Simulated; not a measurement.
# Rh3Pa, RPBE +U: a self-consistent calculation at fixed positions

Program: an electronic-structure code (development build), plane waves with its own PAW datasets. The cell is strained, with displaced atoms. It was generated, and needn't be a real material.

## Input

Lengths are in Å, energies in eV and positions fractional. Keys for the starting density, mixing and convergence are left out.

```yaml
crystal:
  lattice:
    - [4.339469, -0.109056, -0.028347]
    - [-0.109056, 3.951141, 0.016003]
    - [-0.028347, 0.016003, 4.128289]
  atoms:
    - { symbol: Rh, position: [0.986886, 0.420022, 0.430297] }
    - { symbol: Rh, position: [0.496596, 0.97418, 0.475912] }
    - { symbol: Rh, position: [0.536977, 0.526666, 0.090457] }
    - { symbol: Pa, position: [0.989631, 0.985604, 0.965838] }
kpoints:
  mp_grid: { grid: [4, 5, 4], shift: [0.5, 0.0, 0.0] }
magnetization:
  spin_polarized: false
scf:
  occupations: { method: fermi_dirac }
  lower_state_search: "off"
hamiltonian:
  pseudopotentials: { kind: paw }
  xc: rpbe
  hubbard:
    projectors: all-electron-ortho-atomic
    sites: [{ species: Pa, l: f, u_eff: 1.6 }]
basis:
  ecutwfc: 420
```

## Result

- Free energy: -32898.1815 eV per cell, -8224.5454 eV per atom (its zero depends on the PAW datasets)
- Energy extrapolated to zero smearing: -32898.1090 eV per cell
- Valence electrons: 64
- k-points at the start of the run: 40
- Spin: not polarised

Electrons near each atom are the smooth valence density's integral over a sphere (radii in Å: Rh 1.40, Pa 1.40). The spheres may overlap, only waves up to 11 Å⁻¹ are summed, and the values aren't ionic charges.

| Atom | Electrons |
|---|---|
| Rh 1 | 16.56 |
| Rh 2 | 16.38 |
| Rh 3 | 16.55 |
| Pa 4 | 9.88 |

Eigenvalues of the Hubbard occupation matrices (for one spin):

- Pa 4 5f: 0.07 0.08 0.09 0.11 0.12 0.13 0.15

Long-wave Fourier components of the smooth valence density, as its integral over the cell times exp(-iG·r), in electrons:

| h k l | d, Å | Re | Im |
|---|---|---|---|
| 1 0 0 | 4.335 | -5.50 | 4.46 |
| 0 0 1 | 4.128 | -6.72 | -13.1 |
| 0 1 0 | 3.947 | -4.36 | -1.37 |
| 1 0 -1 | 3.009 | -4.95 | -1.77 |
| 1 -1 0 | 2.998 | -5.03 | 5.13 |
| 1 0 1 | 2.970 | -1.77 | 5.40 |
| 0 1 1 | 2.863 | -7.31 | 13.3 |
| 1 1 0 | 2.845 | -5.05 | -10.9 |
| 0 1 -1 | 2.842 | -5.29 | -3.89 |
| 1 -1 -1 | 2.443 | 24.6 | -5.63 |
| 1 -1 1 | 2.409 | 26.9 | -4.30 |
| 1 1 -1 | 2.346 | 27.3 | 2.69 |
| 1 1 1 | 2.339 | 19.1 | 3.92 |
| 2 0 0 | 2.167 | 23.6 | -1.54 |

This state isn't known to be the ground state.
